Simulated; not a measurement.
# O4F4Sb4, r2SCAN: a self-consistent calculation at fixed positions

Program: an electronic-structure code (development build), plane waves with its own PAW datasets. The cell matches entry 1528321 of the Crystallography Open Database, at 0.995 times its volume per atom.

## Input

Lengths are in Å, energies in eV and positions fractional. Keys for the starting density, mixing and convergence are left out.

```yaml
crystal:
  lattice:
    - [8.857837, 0.0, 0.0]
    - [0.0, 4.091995, 0.0]
    - [0.0, 0.0, 5.47363]
  atoms:
    - { symbol: O, position: [0.0542, 0.75, 0.0903] }
    - { symbol: O, position: [0.4458, 0.25, 0.5903] }
    - { symbol: O, position: [0.5542, 0.75, 0.4097] }
    - { symbol: O, position: [0.9458, 0.25, 0.9097] }
    - { symbol: F, position: [0.2662, 0.25, 0.0473] }
    - { symbol: F, position: [0.2338, 0.75, 0.5473] }
    - { symbol: F, position: [0.7662, 0.25, 0.4527] }
    - { symbol: F, position: [0.7338, 0.75, 0.9527] }
    - { symbol: Sb, position: [0.07071, 0.25, 0.21242] }
    - { symbol: Sb, position: [0.42929, 0.75, 0.71242] }
    - { symbol: Sb, position: [0.57071, 0.25, 0.28758] }
    - { symbol: Sb, position: [0.92929, 0.75, 0.78758] }
kpoints:
  mp_grid: { grid: [2, 5, 4], shift: [0.0, 0.0, 0.0] }
magnetization:
  spin_polarized: false
scf:
  occupations: { method: fermi_dirac }
  lower_state_search: "off"
hamiltonian:
  pseudopotentials: { kind: paw }
  xc: r2scan
basis:
  ecutwfc: 500
```

## Result

- Free energy: -31510.7347 eV per cell, -2625.8946 eV per atom (its zero depends on the PAW datasets)
- Energy extrapolated to zero smearing: -31510.7347 eV per cell
- Valence electrons: 112
- k-points at the start of the run: 18
- Spin: not polarised

Electrons near each atom are the smooth valence density's integral over a sphere (radii in Å: O 0.95, F 0.96, Sb 1.40). The spheres may overlap, only waves up to 11 Å⁻¹ are summed, and the values aren't ionic charges.

| Atom | Electrons |
|---|---|
| O 1 | 5.79 |
| O 2 | 5.79 |
| O 3 | 5.79 |
| O 4 | 5.79 |
| F 5 | 6.75 |
| F 6 | 6.75 |
| F 7 | 6.75 |
| F 8 | 6.75 |
| Sb 9 | 13.26 |
| Sb 10 | 13.26 |
| Sb 11 | 13.26 |
| Sb 12 | 13.26 |

Long-wave Fourier components of the smooth valence density, as its integral over the cell times exp(-iG·r), in electrons:

| h k l | d, Å | Re | Im |
|---|---|---|---|
| 1 0 1 | 4.656 | 24.0 | 0.00 |
| 1 0 -1 | 4.656 | 24.0 | 0.00 |
| 2 0 0 | 4.429 | 20.1 | 0.00 |
| 2 0 1 | 3.443 | -34.3 | 0.00 |
| 2 0 -1 | 3.443 | 34.3 | 0.00 |
| 0 1 1 | 3.277 | -32.9 | 0.00 |
| 0 1 -1 | 3.277 | 32.9 | 0.00 |
| 1 1 1 | 3.074 | -19.3 | 0.00 |
| 1 1 -1 | 3.074 | -19.3 | 0.00 |
| 1 -1 1 | 3.074 | 19.3 | 0.00 |
| 1 -1 -1 | 3.074 | 19.3 | 0.00 |
| 2 1 0 | 3.006 | -11.5 | 0.00 |
| 2 -1 0 | 3.006 | 11.5 | 0.00 |
| 0 0 2 | 2.737 | -4.38 | 0.00 |

This state isn't known to be the ground state.
